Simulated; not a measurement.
# I6Cs2Pt, PBE: a self-consistent calculation at fixed positions

Program: an electronic-structure code (development build), plane waves with its own PAW datasets. The cell matches entry 1530777 of the Crystallography Open Database, at 1.021 times its volume per atom.

## Input

Lengths are in Å, energies in eV and positions fractional. Keys for the starting density, mixing and convergence are left out.

```yaml
crystal:
  lattice:
    - [0.0, 5.719693, 5.719693]
    - [5.719693, 0.0, 5.719693]
    - [5.719693, 5.719693, 0.0]
  atoms:
    - { symbol: I, position: [0.7647, 0.2353, 0.2353] }
    - { symbol: I, position: [0.2353, 0.7647, 0.2353] }
    - { symbol: I, position: [0.2353, 0.7647, 0.7647] }
    - { symbol: I, position: [0.7647, 0.2353, 0.7647] }
    - { symbol: I, position: [0.2353, 0.2353, 0.7647] }
    - { symbol: I, position: [0.7647, 0.7647, 0.2353] }
    - { symbol: Cs, position: [0.25, 0.25, 0.25] }
    - { symbol: Cs, position: [0.75, 0.75, 0.75] }
    - { symbol: Pt, position: [0.0, 0.0, 0.0] }
kpoints:
  mp_grid: { grid: [3, 3, 3], shift: [0.0, 0.0, 0.0] }
magnetization:
  spin_polarized: false
scf:
  occupations: { method: fermi_dirac }
  lower_state_search: "off"
hamiltonian:
  pseudopotentials: { kind: paw }
  xc: pbe
basis:
  ecutwfc: 420
```

## Result

- Free energy: -68949.4125 eV per cell, -7661.0458 eV per atom (its zero depends on the PAW datasets)
- Energy extrapolated to zero smearing: -68949.4055 eV per cell
- Valence electrons: 138
- k-points at the start of the run: 4
- Spin: not polarised

Electrons near each atom are the smooth valence density's integral over a sphere (radii in Å: I 1.40, Cs 1.40, Pt 1.40). The spheres may overlap, only waves up to 11 Å⁻¹ are summed, and the values aren't ionic charges.

| Atom | Electrons |
|---|---|
| I 1 | 15.08 |
| I 2 | 15.08 |
| I 3 | 15.08 |
| I 4 | 15.08 |
| I 5 | 15.08 |
| I 6 | 15.08 |
| Cs 7 | 6.68 |
| Cs 8 | 6.68 |
| Pt 9 | 16.95 |

Long-wave Fourier components of the smooth valence density, as its integral over the cell times exp(-iG·r), in electrons:

| h k l | d, Å | Re | Im |
|---|---|---|---|
| 0 0 1 | 6.604 | 24.4 | 0.00 |
| 0 1 0 | 6.604 | 24.4 | 0.00 |
| 1 0 0 | 6.604 | 24.4 | 0.00 |
| 1 1 1 | 6.604 | 24.4 | 0.00 |
| 0 1 1 | 5.720 | 32.0 | 0.00 |
| 1 0 1 | 5.720 | 32.0 | 0.00 |
| 1 1 0 | 5.720 | 32.0 | 0.00 |
| 0 1 -1 | 4.044 | -1.59 | 0.00 |
| 1 0 -1 | 4.044 | -1.59 | 0.00 |
| 1 1 2 | 4.044 | -1.59 | 0.00 |
| 1 2 1 | 4.044 | -1.59 | 0.00 |
| 1 -1 0 | 4.044 | -1.59 | 0.00 |
| 2 1 1 | 4.044 | -1.59 | 0.00 |
| 0 1 2 | 3.449 | 10.1 | 0.00 |

This state isn't known to be the ground state.
